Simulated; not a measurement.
# BeB6, r2SCAN: a self-consistent calculation at fixed positions

Program: an electronic-structure code (development build), plane waves with its own PAW datasets. The cell is a known structure type with other elements put in, at an estimated volume. It was generated, and needn't be a real material.

## Input

Lengths are in Å, energies in eV and positions fractional. Keys for the starting density, mixing and convergence are left out.

```yaml
crystal:
  lattice:
    - [3.566867, 0.0, 0.0]
    - [0.0, 3.566867, 0.0]
    - [0.0, 0.0, 3.566867]
  atoms:
    - { symbol: Be, position: [0.5, 0.5, 0.5] }
    - { symbol: B, position: [0.293, 0.0, 0.0] }
    - { symbol: B, position: [0.0, 0.293, 0.0] }
    - { symbol: B, position: [0.707, 0.0, 0.0] }
    - { symbol: B, position: [0.0, 0.707, 0.0] }
    - { symbol: B, position: [0.0, 0.0, 0.293] }
    - { symbol: B, position: [0.0, 0.0, 0.707] }
kpoints:
  mp_grid: { grid: [5, 5, 5], shift: [0.0, 0.0, 0.0] }
magnetization:
  spin_polarized: false
scf:
  occupations: { method: gaussian, width: 0.1642 }
  lower_state_search: "off"
hamiltonian:
  pseudopotentials: { kind: paw }
  xc: r2scan
basis:
  ecutwfc: 500
```

## Result

- Free energy: -1021.2984 eV per cell, -145.8998 eV per atom (its zero depends on the PAW datasets)
- Energy extrapolated to zero smearing: -1021.2942 eV per cell
- Valence electrons: 20
- k-points at the start of the run: 10
- Spin: not polarised

Electrons near each atom are the smooth valence density's integral over a sphere (radii in Å: Be 1.31, B 1.15). The spheres may overlap, only waves up to 11 Å⁻¹ are summed, and the values aren't ionic charges.

| Atom | Electrons |
|---|---|
| Be 1 | 1.10 |
| B 2 | 5.03 |
| B 3 | 5.03 |
| B 4 | 5.03 |
| B 5 | 5.03 |
| B 6 | 5.03 |
| B 7 | 5.03 |

Long-wave Fourier components of the smooth valence density, as its integral over the cell times exp(-iG·r), in electrons:

| h k l | d, Å | Re | Im |
|---|---|---|---|
| 0 0 1 | 3.567 | 6.01 | 0.00 |
| 0 1 0 | 3.567 | 6.01 | 0.00 |
| 1 0 0 | 3.567 | 6.01 | 0.00 |
| 0 1 1 | 2.522 | 1.20 | 0.00 |
| 0 1 -1 | 2.522 | 1.20 | 0.00 |
| 1 0 1 | 2.522 | 1.20 | 0.00 |
| 1 0 -1 | 2.522 | 1.20 | 0.00 |
| 1 1 0 | 2.522 | 1.20 | 0.00 |
| 1 -1 0 | 2.522 | 1.20 | 0.00 |
| 1 1 1 | 2.059 | -1.13 | 0.00 |
| 1 1 -1 | 2.059 | -1.13 | 0.00 |
| 1 -1 1 | 2.059 | -1.13 | 0.00 |
| 1 -1 -1 | 2.059 | -1.13 | 0.00 |
| 0 0 2 | 1.783 | 0.95 | 0.00 |

This state isn't known to be the ground state.
